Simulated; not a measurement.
# Lu, a composed functional: a self-consistent calculation at fixed positions

Program: an electronic-structure code (development build), plane waves with its own PAW datasets. The system is an isolated atom, molecule or cluster in a periodic box.

## Input

Lengths are in Å, energies in eV and positions fractional. Keys for the starting density, mixing and convergence are left out.

```yaml
crystal:
  lattice:
    - [9.155237, 0.0, 0.0]
    - [0.0, 9.657432, 0.0]
    - [0.0, 0.0, 9.54611]
  atoms:
    - { symbol: Lu, position: [0.5, 0.5, 0.5], spin: 1.0 }
kpoints:
  mp_grid: { grid: [1, 1, 1], shift: [0, 0, 0] }
magnetization:
  spin_polarized: true
scf:
  occupations: { method: gaussian, width: 0.0315 }
hamiltonian:
  pseudopotentials: { kind: paw }
  xc: { exchange: pbe, correlation: pbe, exx: { coeff: 0.136 } }
basis:
  ecutwfc: 420
```

## Result

- Free energy: -14726.9879 eV per cell, -14726.9879 eV per atom (its zero depends on the PAW datasets)
- Valence electrons: 25
- k-points at the start of the run: 1
- Spin: collinear
- Total spin moment of the cell: about 1.0 μB

Electrons near each atom are the smooth valence density's integral over a sphere (radii in Å: Lu 1.40). The spheres may overlap, only waves up to 11 Å⁻¹ are summed, and the values aren't ionic charges. The spin moments are the program's own, from other spheres that don't overlap.

| Atom | Electrons | Spin moment, μB |
|---|---|---|
| Lu 1 | 22.71 | 0.99 |

Long-wave Fourier components of the smooth valence density, as its integral over the cell times exp(-iG·r), in electrons:

| h k l | d, Å | Re | Im |
|---|---|---|---|
| 0 1 0 | 9.657 | -23.8 | 0.00 |
| 0 0 1 | 9.546 | -23.7 | 0.00 |
| 1 0 0 | 9.155 | -23.6 | 0.00 |
| 0 1 1 | 6.789 | 22.7 | 0.00 |
| 0 1 -1 | 6.789 | 22.7 | 0.00 |
| 1 1 0 | 6.644 | 22.6 | 0.00 |
| 1 -1 0 | 6.644 | 22.6 | 0.00 |
| 1 0 1 | 6.608 | 22.5 | 0.00 |
| 1 0 -1 | 6.608 | 22.5 | 0.00 |
| 1 1 1 | 5.453 | -21.6 | 0.00 |
| 1 1 -1 | 5.453 | -21.6 | 0.00 |
| 1 -1 1 | 5.453 | -21.6 | 0.00 |
| 1 -1 -1 | 5.453 | -21.6 | 0.00 |
| 0 2 0 | 4.829 | 21.1 | 0.00 |

This state isn't known to be the ground state.
